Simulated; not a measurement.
# Ag2Be4, a composed functional: a self-consistent calculation at fixed positions

Program: an electronic-structure code (development build), plane waves with its own PAW datasets. The cell matches entry 1509228 of the Crystallography Open Database, at 0.979 times its volume per atom.

## Input

Lengths are in Å, energies in eV and positions fractional. Keys for the starting density, mixing and convergence are left out.

```yaml
crystal:
  lattice:
    - [0.0, 3.121009, 3.121009]
    - [3.121009, 0.0, 3.121009]
    - [3.121009, 3.121009, 0.0]
  atoms:
    - { symbol: Ag, position: [0.0, 0.0, 0.0] }
    - { symbol: Ag, position: [0.25, 0.25, 0.25] }
    - { symbol: Be, position: [0.625, 0.625, 0.625] }
    - { symbol: Be, position: [0.125, 0.625, 0.625] }
    - { symbol: Be, position: [0.625, 0.625, 0.125] }
    - { symbol: Be, position: [0.625, 0.125, 0.625] }
kpoints:
  mp_grid: { grid: [5, 5, 5], shift: [0.0, 0.0, 0.0] }
magnetization:
  spin_polarized: false
scf:
  occupations: { method: fermi_dirac }
  lower_state_search: "off"
hamiltonian:
  pseudopotentials: { kind: paw }
  xc: { exchange: r2scan, correlation: pbe }
basis:
  ecutwfc: 500
```

## Result

- Free energy: -15580.2073 eV per cell, -2596.7012 eV per atom (its zero depends on the PAW datasets)
- Energy extrapolated to zero smearing: -15580.1841 eV per cell
- Valence electrons: 46
- k-points at the start of the run: 10
- Spin: not polarised

Electrons near each atom are the smooth valence density's integral over a sphere (radii in Å: Ag 1.40, Be 1.31). The spheres may overlap, only waves up to 11 Å⁻¹ are summed, and the values aren't ionic charges.

| Atom | Electrons |
|---|---|
| Ag 1 | 18.46 |
| Ag 2 | 18.46 |
| Be 3 | 2.29 |
| Be 4 | 2.29 |
| Be 5 | 2.29 |
| Be 6 | 2.29 |

Long-wave Fourier components of the smooth valence density, as its integral over the cell times exp(-iG·r), in electrons:

| h k l | d, Å | Re | Im |
|---|---|---|---|
| 0 0 1 | 3.604 | 12.9 | -12.9 |
| 0 1 0 | 3.604 | 12.9 | -12.9 |
| 1 0 0 | 3.604 | 12.9 | -12.9 |
| 1 1 1 | 3.604 | 12.9 | 12.9 |
| 0 1 -1 | 2.207 | 19.0 | 0.00 |
| 1 0 -1 | 2.207 | 19.0 | 0.00 |
| 1 1 2 | 2.207 | 19.0 | 0.00 |
| 1 2 1 | 2.207 | 19.0 | 0.00 |
| 1 -1 0 | 2.207 | 19.0 | 0.00 |
| 2 1 1 | 2.207 | 19.0 | 0.00 |
| 0 1 2 | 1.882 | 7.56 | 7.56 |
| 0 2 1 | 1.882 | 7.56 | 7.56 |
| 1 0 2 | 1.882 | 7.56 | 7.56 |
| 1 1 -1 | 1.882 | 7.56 | -7.56 |

This state isn't known to be the ground state.
